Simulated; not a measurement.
# Mg2S2Se8, r2SCAN: a self-consistent calculation at fixed positions

Program: an electronic-structure code (development build), plane waves with its own PAW datasets. The cell is a known structure type with other elements put in, at an estimated volume. It was generated, and needn't be a real material.

## Input

Lengths are in Å, energies in eV and positions fractional. Keys for the starting density, mixing and convergence are left out.

```yaml
crystal:
  lattice:
    - [3.254385, 4.952995, 0.0]
    - [3.254385, -4.952995, 0.0]
    - [0.0, 0.0, -8.169633]
  atoms:
    - { symbol: Mg, position: [0.0, 0.0, 0.0] }
    - { symbol: Mg, position: [0.0, 0.0, 0.5] }
    - { symbol: S, position: [0.35078, 0.64922, 0.75] }
    - { symbol: S, position: [0.64922, 0.35078, 0.25] }
    - { symbol: Se, position: [0.24939, 0.75061, 0.93643] }
    - { symbol: Se, position: [0.75061, 0.24939, 0.43643] }
    - { symbol: Se, position: [0.75061, 0.24939, 0.06357] }
    - { symbol: Se, position: [0.24939, 0.75061, 0.56357] }
    - { symbol: Se, position: [0.69505, 0.77137, 0.75] }
    - { symbol: Se, position: [0.30495, 0.22863, 0.25] }
    - { symbol: Se, position: [0.77137, 0.69505, 0.25] }
    - { symbol: Se, position: [0.22863, 0.30495, 0.75] }
kpoints:
  mp_grid: { grid: [4, 4, 3], shift: [0.5, 0.5, 0.0] }
magnetization:
  spin_polarized: false
scf:
  occupations: { method: fermi_dirac }
  lower_state_search: "off"
hamiltonian:
  pseudopotentials: { kind: paw }
  xc: r2scan
total_charge: -2
basis:
  ecutwfc: 500
```

## Result

- Free energy: -49457.2741 eV per cell, -4121.4395 eV per atom (its zero depends on the PAW datasets)
- Energy extrapolated to zero smearing: -49457.2209 eV per cell
- Valence electrons: 162
- k-points at the start of the run: 12
- Spin: not polarised

Electrons near each atom are the smooth valence density's integral over a sphere (radii in Å: Mg 1.40, S 1.32, Se 1.40). The spheres may overlap, only waves up to 11 Å⁻¹ are summed, and the values aren't ionic charges.

| Atom | Electrons |
|---|---|
| Mg 1 | 9.14 |
| Mg 2 | 9.14 |
| S 3 | 8.10 |
| S 4 | 8.10 |
| Se 5 | 15.90 |
| Se 6 | 15.90 |
| Se 7 | 15.90 |
| Se 8 | 15.90 |
| Se 9 | 15.81 |
| Se 10 | 15.81 |
| Se 11 | 15.81 |
| Se 12 | 15.81 |

Long-wave Fourier components of the smooth valence density, as its integral over the cell times exp(-iG·r), in electrons:

| h k l | d, Å | Re | Im |
|---|---|---|---|
| 0 1 0 | 5.440 | 6.35 | 0.00 |
| 1 0 0 | 5.440 | 6.35 | 0.00 |
| 1 -1 0 | 4.953 | 8.02 | 0.00 |
| 0 1 1 | 4.528 | -28.5 | 0.00 |
| 0 1 -1 | 4.528 | 28.5 | 0.00 |
| 1 0 1 | 4.528 | 28.5 | 0.00 |
| 1 0 -1 | 4.528 | -28.5 | 0.00 |
| 1 -1 1 | 4.235 | -30.9 | 0.00 |
| 1 -1 -1 | 4.235 | 30.9 | 0.00 |
| 0 0 2 | 4.085 | -6.93 | 0.00 |
| 0 1 2 | 3.266 | 22.8 | 0.00 |
| 0 1 -2 | 3.266 | 22.8 | 0.00 |
| 1 0 2 | 3.266 | 22.8 | 0.00 |
| 1 0 -2 | 3.266 | 22.8 | 0.00 |

This state isn't known to be the ground state.
